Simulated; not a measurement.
# Si4Ag4Ce2, PBE: a self-consistent calculation at fixed positions

Program: an electronic-structure code (development build), plane waves with its own PAW datasets. The cell is a known structure type with other elements put in, at an estimated volume. It was generated, and needn't be a real material.

## Input

Lengths are in Å, energies in eV and positions fractional. Keys for the starting density, mixing and convergence are left out.

```yaml
crystal:
  lattice:
    - [2.11167863, 6.33503488, -5.44783482]
    - [4.22335625, 0.0, 0.0]
    - [-2.11167863, 2.11167762, 5.44783482]
  atoms:
    - { symbol: Si, position: [0.3125, 0.375, 0.0625] }
    - { symbol: Si, position: [0.8125, 0.375, 0.5625] }
    - { symbol: Si, position: [0.1875, 0.625, 0.4375] }
    - { symbol: Si, position: [0.6875, 0.625, 0.9375] }
    - { symbol: Ag, position: [0.125, 0.25, 0.625] }
    - { symbol: Ag, position: [0.625, 0.25, 0.125] }
    - { symbol: Ag, position: [0.375, 0.75, 0.875] }
    - { symbol: Ag, position: [0.875, 0.75, 0.375] }
    - { symbol: Ce, position: [0.0, 0.0, 0.0] }
    - { symbol: Ce, position: [0.5, 0.0, 0.5] }
kpoints:
  mp_grid: { grid: [3, 5, 3], shift: [0.5, 0.0, 0.0] }
magnetization:
  spin_polarized: true
scf:
  occupations: { method: fermi_dirac, width: 0.0897 }
hamiltonian:
  pseudopotentials: { kind: paw }
  xc: pbe
basis:
  ecutwfc: 420
```

## Result

- Free energy: -46059.9127 eV per cell, -4605.9913 eV per atom (its zero depends on the PAW datasets)
- Energy extrapolated to zero smearing: -46059.7393 eV per cell
- Valence electrons: 116
- k-points at the start of the run: 23
- Spin: collinear
- Total spin moment of the cell: about 1.8 μB

Electrons near each atom are the smooth valence density's integral over a sphere (radii in Å: Si 1.40, Ag 1.40, Ce 1.40). The spheres may overlap, only waves up to 11 Å⁻¹ are summed, and the values aren't ionic charges. The spin moments are the program's own, from other spheres that don't overlap.

| Atom | Electrons | Spin moment, μB |
|---|---|---|
| Si 1 | 3.43 | 0.00 |
| Si 2 | 3.43 | 0.00 |
| Si 3 | 3.43 | 0.00 |
| Si 4 | 3.43 | 0.00 |
| Ag 5 | 18.35 | 0.00 |
| Ag 6 | 18.35 | 0.00 |
| Ag 7 | 18.35 | 0.00 |
| Ag 8 | 18.35 | 0.00 |
| Ce 9 | 9.27 | 0.81 |
| Ce 10 | 9.27 | 0.81 |

Long-wave Fourier components of the smooth valence density, as its integral over the cell times exp(-iG·r), in electrons:

| h k l | d, Å | Re | Im |
|---|---|---|---|
| 1 0 -1 | 5.448 | -48.9 | 0.00 |
| 2 0 0 | 3.938 | 7.73 | 0.00 |
| 0 1 0 | 3.938 | 7.74 | 0.00 |
| 1 1 -1 | 3.938 | 7.74 | 0.00 |
| 1 0 1 | 3.938 | 7.74 | 0.00 |
| 1 -1 1 | 2.986 | -37.2 | 0.00 |
| 2 1 0 | 2.986 | -37.2 | 0.00 |
| 3 0 -1 | 2.754 | 10.0 | 0.00 |
| 2 1 -2 | 2.754 | 10.0 | 0.00 |
| 1 -1 -1 | 2.754 | 10.0 | 0.00 |
| 0 0 2 | 2.754 | 10.0 | 0.00 |
| 2 0 -2 | 2.724 | 51.0 | 0.00 |
| 2 -1 0 | 2.619 | 52.0 | 0.00 |
| 3 1 -1 | 2.619 | 52.0 | 0.00 |

This state isn't known to be the ground state. An open f shell has many self-consistent states, and a run often ends in a higher one.
